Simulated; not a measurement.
# F6NaBiCs2, HSE06: a self-consistent calculation at fixed positions

Program: an electronic-structure code (development build), plane waves with its own PAW datasets. The cell is strained, with displaced atoms. It was generated, and needn't be a real material.

## Input

Lengths are in Å, energies in eV and positions fractional. Keys for the starting density, mixing and convergence are left out.

```yaml
crystal:
  lattice:
    - [0.008391, 4.54639, 4.505782]
    - [4.512502, 0.02141, 4.492763]
    - [4.528354, 4.549223, 0.005557]
  atoms:
    - { symbol: F, position: [0.733835, 0.222126, 0.247259] }
    - { symbol: F, position: [0.251923, 0.742135, 0.240459] }
    - { symbol: F, position: [0.236223, 0.732529, 0.765879] }
    - { symbol: F, position: [0.743027, 0.224905, 0.775669] }
    - { symbol: F, position: [0.230061, 0.244816, 0.765086] }
    - { symbol: F, position: [0.730709, 0.763207, 0.251519] }
    - { symbol: Na, position: [0.468681, 0.481498, 0.515663] }
    - { symbol: Bi, position: [0.994779, 0.015473, 0.008792] }
    - { symbol: Cs, position: [0.246721, 0.247322, 0.274144] }
    - { symbol: Cs, position: [0.752791, 0.762085, 0.728211] }
kpoints:
  mp_grid: { grid: [2, 2, 2], shift: [0, 0, 0] }
magnetization:
  spin_polarized: false
scf:
  occupations: { method: fermi_dirac }
hamiltonian:
  pseudopotentials: { kind: paw }
  xc: hse06
basis:
  ecutwfc: 420
```

## Result

The hybrid ran on the mesh above. Its free energy and density were then corrected to a 4×4×4 mesh, by adding the change that a PBE run showed between the two meshes.

- Free energy: -30096.1313 eV per cell, -3009.6131 eV per atom (its zero depends on the PAW datasets)
- Valence electrons: 84
- k-points at the start of the run: 8
- Spin: not polarised

Electrons near each atom are the smooth valence density's integral over a sphere (radii in Å: F 0.96, Na 1.40, Bi 1.40, Cs 1.40). The spheres may overlap, only waves up to 11 Å⁻¹ are summed, and the values aren't ionic charges.

| Atom | Electrons |
|---|---|
| F 1 | 6.79 |
| F 2 | 6.75 |
| F 3 | 6.73 |
| F 4 | 6.74 |
| F 5 | 6.79 |
| F 6 | 6.72 |
| Na 7 | 8.43 |
| Bi 8 | 12.82 |
| Cs 9 | 6.71 |
| Cs 10 | 6.71 |

Long-wave Fourier components of the smooth valence density, as its integral over the cell times exp(-iG·r), in electrons:

| h k l | d, Å | Re | Im |
|---|---|---|---|
| 1 1 1 | 5.229 | 6.51 | -2.58 |
| 0 0 1 | 5.220 | 4.69 | 0.05 |
| 1 0 0 | 5.216 | 3.51 | -1.21 |
| 0 1 0 | 5.196 | 6.02 | -1.71 |
| 1 0 1 | 4.537 | 20.5 | 2.61 |
| 0 1 1 | 4.516 | 20.5 | -2.68 |
| 1 1 0 | 4.497 | 19.7 | 5.25 |
| 1 1 2 | 3.209 | 10.6 | -2.95 |
| 2 1 1 | 3.200 | 9.52 | 2.14 |
| 1 -1 0 | 3.192 | 10.3 | 5.09 |
| 1 0 -1 | 3.189 | 10.2 | -0.03 |
| 0 1 -1 | 3.187 | 10.3 | 1.03 |
| 1 2 1 | 3.184 | 10.4 | -2.02 |
| 2 1 2 | 2.739 | 0.24 | -2.59 |

This state isn't known to be the ground state.
